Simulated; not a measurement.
# Cl12Ru4, r2SCAN: a self-consistent calculation at fixed positions

Program: an electronic-structure code (development build), plane waves with its own PAW datasets. The cell is strained, with displaced atoms. It was generated, and needn't be a real material.

## Input

Lengths are in Å, energies in eV and positions fractional. Keys for the starting density, mixing and convergence are left out.

```yaml
crystal:
  lattice:
    - [10.921482, 0.194459, 0.019424]
    - [0.103591, 5.760536, 0.04242]
    - [0.011214, 0.045975, 6.151138]
  atoms:
    - { symbol: Cl, position: [0.601254, 0.195099, 0.604093] }
    - { symbol: Cl, position: [0.913295, 0.279405, 0.597436] }
    - { symbol: Cl, position: [0.100175, 0.753759, 0.395124] }
    - { symbol: Cl, position: [0.391374, 0.726642, 0.401909] }
    - { symbol: Ru, position: [0.257856, 0.04627, 0.289925] }
    - { symbol: Ru, position: [0.246, 0.465118, 0.267068] }
    - { symbol: Ru, position: [0.754628, 0.937419, 0.750989] }
    - { symbol: Ru, position: [0.747607, 0.507945, 0.749687] }
    - { symbol: Cl, position: [0.412309, 0.212528, 0.122872] }
    - { symbol: Cl, position: [0.101666, 0.269736, 0.084356] }
    - { symbol: Cl, position: [0.932443, 0.739399, 0.894972] }
    - { symbol: Cl, position: [0.600337, 0.74567, 0.900941] }
    - { symbol: Cl, position: [0.245861, 0.245293, 0.549715] }
    - { symbol: Cl, position: [0.756129, 0.747932, 0.444183] }
    - { symbol: Cl, position: [0.25408, 0.778054, 0.916219] }
    - { symbol: Cl, position: [0.739456, 0.234233, 0.072591] }
kpoints:
  mp_grid: { grid: [2, 3, 3], shift: [0.0, 0.5, 0.5] }
magnetization:
  spin_polarized: false
scf:
  occupations: { method: fermi_dirac }
  lower_state_search: "off"
hamiltonian:
  pseudopotentials: { kind: paw }
  xc: r2scan
basis:
  ecutwfc: 500
```

## Result

- Free energy: -36573.2851 eV per cell, -2285.8303 eV per atom (its zero depends on the PAW datasets)
- Energy extrapolated to zero smearing: -36573.2098 eV per cell
- Valence electrons: 148
- k-points at the start of the run: 10
- Spin: not polarised

Electrons near each atom are the smooth valence density's integral over a sphere (radii in Å: Cl 1.28, Ru 1.40). The spheres may overlap, only waves up to 11 Å⁻¹ are summed, and the values aren't ionic charges.

| Atom | Electrons |
|---|---|
| Cl 1 | 6.19 |
| Cl 2 | 6.17 |
| Cl 3 | 6.20 |
| Cl 4 | 6.25 |
| Ru 5 | 15.67 |
| Ru 6 | 15.41 |
| Ru 7 | 15.30 |
| Ru 8 | 15.09 |
| Cl 9 | 6.29 |
| Cl 10 | 6.24 |
| Cl 11 | 6.16 |
| Cl 12 | 6.35 |
| Cl 13 | 6.76 |
| Cl 14 | 6.36 |
| Cl 15 | 6.12 |
| Cl 16 | 6.15 |

Long-wave Fourier components of the smooth valence density, as the integral over the cell of the density times exp(-iG·r), in electrons:

| h k l | d, Å | Re | Im |
|---|---|---|---|
| 1 0 0 | 10.916 | 0.63 | -1.49 |
| 0 0 1 | 6.151 | -5.76 | 0.61 |
| 0 1 0 | 5.757 | 0.66 | -0.40 |
| 2 0 0 | 5.458 | -59.0 | -0.97 |
| 1 0 1 | 5.366 | -58.7 | 6.78 |
| 1 0 -1 | 5.351 | 58.2 | 3.10 |
| 1 1 0 | 5.169 | -15.2 | 0.15 |
| 1 -1 0 | 5.019 | 7.23 | -1.93 |
| 0 1 1 | 4.234 | -13.6 | 1.02 |
| 0 1 -1 | 4.173 | 12.5 | 1.10 |
| 2 0 1 | 4.089 | 7.53 | -1.84 |
| 2 0 -1 | 4.076 | 4.74 | -3.07 |
| 2 1 0 | 4.034 | -1.28 | 1.81 |
| 1 1 1 | 3.986 | 4.59 | 2.43 |

This state isn't known to be the ground state.
